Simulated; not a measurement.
# YOs2Si2, PBE: a self-consistent calculation at fixed positions

Program: an electronic-structure code (development build), plane waves with its own PAW datasets. The cell is strained, with displaced atoms. It was generated, and needn't be a real material.

## Input

Lengths are in Å, energies in eV and positions fractional. Keys for the starting density, mixing and convergence are left out.

```yaml
crystal:
  lattice:
    - [0.132258, 4.068498, -0.018423]
    - [4.271938, 0.132258, 0.016817]
    - [2.182394, 2.121964, -4.932022]
  atoms:
    - { symbol: "Y", position: [0.992699, 0.007148, 0.008945] }
    - { symbol: Os, position: [0.783016, 0.251407, 0.500795] }
    - { symbol: Os, position: [0.257105, 0.737452, 0.528274] }
    - { symbol: Si, position: [0.356927, 0.328034, 0.280428] }
    - { symbol: Si, position: [0.618219, 0.610391, 0.777444] }
kpoints:
  mp_grid: { grid: [5, 5, 4], shift: [0.0, 0.0, 0.0] }
magnetization:
  spin_polarized: false
scf:
  occupations: { method: fermi_dirac }
  lower_state_search: "off"
hamiltonian:
  pseudopotentials: { kind: paw }
  xc: pbe
basis:
  ecutwfc: 420
```

## Result

- Free energy: -27892.2389 eV per cell, -5578.4478 eV per atom (its zero depends on the PAW datasets)
- Energy extrapolated to zero smearing: -27892.1848 eV per cell
- Valence electrons: 51
- k-points at the start of the run: 51
- Spin: not polarised

Electrons near each atom are the smooth valence density's integral over a sphere (radii in Å: Y 1.40, Os 1.40, Si 1.40). The spheres may overlap, only waves up to 11 Å⁻¹ are summed, and the values aren't ionic charges.

| Atom | Electrons |
|---|---|
| Y 1 | 8.85 |
| Os 2 | 15.13 |
| Os 3 | 15.10 |
| Si 4 | 4.28 |
| Si 5 | 3.95 |

Long-wave Fourier components of the smooth valence density, as its integral over the cell times exp(-iG·r), in electrons:

| h k l | d, Å | Re | Im |
|---|---|---|---|
| 0 0 1 | 4.931 | -17.6 | 1.89 |
| 0 1 0 | 3.927 | 3.42 | -0.83 |
| 0 1 1 | 3.903 | 2.82 | -0.67 |
| 1 0 1 | 3.768 | 4.11 | 0.20 |
| 1 0 0 | 3.744 | 5.96 | -0.11 |
| 1 1 1 | 3.039 | -10.6 | 3.35 |
| 1 -1 0 | 2.853 | -10.3 | 3.03 |
| 0 1 -1 | 2.614 | 7.42 | 0.71 |
| 0 1 2 | 2.593 | 7.14 | -1.12 |
| 1 1 2 | 2.589 | 19.2 | -4.68 |
| 1 1 0 | 2.586 | 19.2 | -1.48 |
| 1 0 2 | 2.567 | 3.80 | -0.08 |
| 1 0 -1 | 2.544 | 2.53 | 0.77 |
| 1 -1 1 | 2.482 | 17.9 | -3.46 |

This state isn't known to be the ground state.
